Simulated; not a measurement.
# S6O2N4, a composed functional: a self-consistent calculation at fixed positions

Program: an electronic-structure code (development build), plane waves with its own PAW datasets. The cell is a known structure type with other elements put in, at an estimated volume, with no exact symmetry. It was generated, and needn't be a real material.

## Input

Lengths are in Å, energies in eV and positions fractional. Keys for the starting density, mixing and convergence are left out.

```yaml
crystal:
  lattice:
    - [3.6684868, 4.50378184, 0.0046702]
    - [3.68762505, -4.5195764, 0.16700499]
    - [2.83320871, 0.10513032, -6.41514433]
  atoms:
    - { symbol: S, position: [0.442632, 0.267071, 0.796328] }
    - { symbol: S, position: [0.277507, 0.434057, 0.279901] }
    - { symbol: O, position: [0.212023, 0.171215, 0.986973] }
    - { symbol: O, position: [0.18649, 0.228689, 0.489405] }
    - { symbol: S, position: [0.448369, 0.970472, 0.667032] }
    - { symbol: S, position: [0.967442, 0.439173, 0.176276] }
    - { symbol: "N", position: [0.600078, 0.840658, 0.812279] }
    - { symbol: "N", position: [0.857503, 0.626499, 0.293665] }
    - { symbol: S, position: [0.746887, 0.978513, 0.910144] }
    - { symbol: S, position: [0.984996, 0.745574, 0.401369] }
    - { symbol: "N", position: [0.683176, 0.24565, 0.875824] }
    - { symbol: "N", position: [0.248507, 0.669534, 0.360934] }
kpoints:
  mp_grid: { grid: [4, 4, 3], shift: [0.5, 0.5, 0.0] }
magnetization:
  spin_polarized: false
scf:
  occupations: { method: fermi_dirac }
  lower_state_search: "off"
hamiltonian:
  pseudopotentials: { kind: paw }
  xc: { exchange: r2scan, correlation: pbe }
basis:
  ecutwfc: 500
```

## Result

- Free energy: -8102.6574 eV per cell, -675.2214 eV per atom (its zero depends on the PAW datasets)
- Energy extrapolated to zero smearing: -8102.6574 eV per cell
- Valence electrons: 68
- k-points at the start of the run: 24
- Spin: not polarised

Electrons near each atom are the smooth valence density's integral over a sphere (radii in Å: S 1.32, O 0.95, N 1.02). The spheres may overlap, only waves up to 11 Å⁻¹ are summed, and the values aren't ionic charges.

| Atom | Electrons |
|---|---|
| S 1 | 6.84 |
| S 2 | 6.75 |
| O 3 | 5.86 |
| O 4 | 5.80 |
| S 5 | 5.72 |
| S 6 | 5.85 |
| N 7 | 5.42 |
| N 8 | 5.61 |
| S 9 | 6.67 |
| S 10 | 6.98 |
| N 11 | 5.18 |
| N 12 | 5.25 |

Long-wave Fourier components of the smooth valence density, as its integral over the cell times exp(-iG·r), in electrons:

| h k l | d, Å | Re | Im |
|---|---|---|---|
| 0 0 1 | 6.476 | 1.18 | -0.84 |
| 0 1 0 | 5.475 | 0.54 | -6.06 |
| 1 0 0 | 5.383 | 0.40 | -6.42 |
| 1 0 1 | 5.015 | -12.5 | -9.82 |
| 0 1 1 | 4.938 | 13.2 | 10.3 |
| 1 -1 0 | 4.510 | 0.08 | 0.38 |
| 1 -1 1 | 3.763 | -1.81 | 1.95 |
| 0 1 -1 | 3.691 | -2.23 | -23.5 |
| 1 -1 -1 | 3.642 | 1.80 | 2.29 |
| 1 1 1 | 3.636 | 1.87 | -0.74 |
| 1 0 -1 | 3.605 | 2.50 | 23.9 |
| 1 1 0 | 3.399 | -15.3 | 4.24 |
| 1 0 2 | 3.284 | 3.24 | -8.03 |
| 0 0 2 | 3.238 | -2.71 | 15.5 |

This state isn't known to be the ground state.
